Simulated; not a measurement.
# Ni2La3N3B2, r2SCAN: a self-consistent calculation at fixed positions

Program: an electronic-structure code (development build), plane waves with its own PAW datasets. The cell is strained, with displaced atoms. It was generated, and needn't be a real material.

## Input

Lengths are in Å, energies in eV and positions fractional. Keys for the starting density, mixing and convergence are left out.

```yaml
crystal:
  lattice:
    - [0.02404, 3.718363, -0.045861]
    - [3.698066, 0.02404, -0.049541]
    - [1.99832, 1.998273, -9.988035]
  atoms:
    - { symbol: Ni, position: [0.239829, 0.775835, 0.491386] }
    - { symbol: Ni, position: [0.788085, 0.24226, 0.496606] }
    - { symbol: La, position: [0.650649, 0.66399, 0.731123] }
    - { symbol: La, position: [0.319256, 0.353694, 0.254437] }
    - { symbol: "N", position: [0.159897, 0.139717, 0.72717] }
    - { symbol: "N", position: [0.856292, 0.834785, 0.269881] }
    - { symbol: "N", position: [0.484042, 0.498794, 0.990457] }
    - { symbol: La, position: [0.013995, 0.045287, 0.013353] }
    - { symbol: B, position: [0.216777, 0.283438, 0.582687] }
    - { symbol: B, position: [0.773247, 0.776405, 0.432779] }
kpoints:
  mp_grid: { grid: [5, 5, 2], shift: [0.0, 0.5, 0.5] }
magnetization:
  spin_polarized: false
scf:
  occupations: { method: gaussian, width: 0.1276 }
  lower_state_search: "off"
hamiltonian:
  pseudopotentials: { kind: paw }
  xc: r2scan
basis:
  ecutwfc: 500
```

## Result

- Free energy: -31961.7148 eV per cell, -3196.1715 eV per atom (its zero depends on the PAW datasets)
- Energy extrapolated to zero smearing: -31961.7043 eV per cell
- Valence electrons: 90
- k-points at the start of the run: 25
- Spin: not polarised

Electrons near each atom are the smooth valence density's integral over a sphere (radii in Å: Ni 1.38, La 1.40, N 1.02, B 1.15). The spheres may overlap, only waves up to 11 Å⁻¹ are summed, and the values aren't ionic charges.

| Atom | Electrons |
|---|---|
| Ni 1 | 18.58 |
| Ni 2 | 18.51 |
| La 3 | 8.33 |
| La 4 | 8.36 |
| N 5 | 5.05 |
| N 6 | 4.94 |
| N 7 | 4.81 |
| La 8 | 8.33 |
| B 9 | 3.68 |
| B 10 | 3.49 |

Long-wave Fourier components of the smooth valence density, as its integral over the cell times exp(-iG·r), in electrons:

| h k l | d, Å | Re | Im |
|---|---|---|---|
| 0 0 1 | 9.935 | -28.0 | -1.69 |
| 0 0 2 | 4.968 | 23.6 | 0.01 |
| 1 0 1 | 3.670 | -5.69 | -2.87 |
| 0 1 1 | 3.652 | -2.70 | -1.98 |
| 1 0 0 | 3.638 | 5.61 | -1.99 |
| 0 1 0 | 3.617 | 2.67 | -0.96 |
| 0 0 3 | 3.312 | -15.6 | -3.22 |
| 1 0 2 | 3.277 | 3.90 | -0.65 |
| 0 1 2 | 3.266 | 0.63 | -2.06 |
| 1 0 -1 | 3.208 | -3.26 | 0.93 |
| 0 1 -1 | 3.192 | -2.76 | -1.45 |
| 1 0 3 | 2.749 | -1.56 | -1.24 |
| 0 1 3 | 2.744 | 1.61 | -3.27 |
| 1 0 -2 | 2.682 | 5.25 | 0.29 |

This state isn't known to be the ground state.
